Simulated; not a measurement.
# H2La, PBE: a self-consistent calculation at fixed positions

Program: an electronic-structure code (development build), plane waves with its own PAW datasets. The cell matches entry 1538926 of the Crystallography Open Database, at 1.036 times its volume per atom.

## Input

Lengths are in Å, energies in eV and positions fractional. Keys for the starting density, mixing and convergence are left out.

```yaml
crystal:
  lattice:
    - [0.0, 2.862762, 2.862762]
    - [2.862762, 0.0, 2.862762]
    - [2.862762, 2.862762, 0.0]
  atoms:
    - { symbol: H, position: [0.25, 0.25, 0.25] }
    - { symbol: H, position: [0.75, 0.75, 0.75] }
    - { symbol: La, position: [0.0, 0.0, 0.0] }
kpoints:
  mp_grid: { grid: [5, 5, 5], shift: [0.0, 0.0, 0.0] }
magnetization:
  spin_polarized: false
scf:
  occupations: { method: fermi_dirac }
  lower_state_search: "off"
hamiltonian:
  pseudopotentials: { kind: paw }
  xc: pbe
basis:
  ecutwfc: 420
```

## Result

- Free energy: -6283.7135 eV per cell, -2094.5712 eV per atom (its zero depends on the PAW datasets)
- Energy extrapolated to zero smearing: -6283.6868 eV per cell
- Valence electrons: 13
- k-points at the start of the run: 10
- Spin: not polarised

Electrons near each atom are the smooth valence density's integral over a sphere (radii in Å: H 0.66, La 1.40). The spheres may overlap, only waves up to 11 Å⁻¹ are summed, and the values aren't ionic charges.

| Atom | Electrons |
|---|---|
| H 1 | 0.66 |
| H 2 | 0.66 |
| La 3 | 8.15 |

Long-wave Fourier components of the smooth valence density, as its integral over the cell times exp(-iG·r), in electrons:

| h k l | d, Å | Re | Im |
|---|---|---|---|
| 0 0 1 | 3.306 | 4.60 | 0.00 |
| 0 1 0 | 3.306 | 4.60 | 0.00 |
| 1 0 0 | 3.306 | 4.60 | 0.00 |
| 1 1 1 | 3.306 | 4.60 | 0.00 |
| 0 1 1 | 2.863 | 2.23 | 0.00 |
| 1 0 1 | 2.863 | 2.23 | 0.00 |
| 1 1 0 | 2.863 | 2.23 | 0.00 |
| 0 1 -1 | 2.024 | 2.51 | 0.00 |
| 1 0 -1 | 2.024 | 2.51 | 0.00 |
| 1 1 2 | 2.024 | 2.51 | 0.00 |
| 1 -1 0 | 2.024 | 2.51 | 0.00 |
| 1 2 1 | 2.024 | 2.51 | 0.00 |
| 2 1 1 | 2.024 | 2.51 | 0.00 |
| 0 1 2 | 1.726 | 0.68 | 0.00 |

This state isn't known to be the ground state.
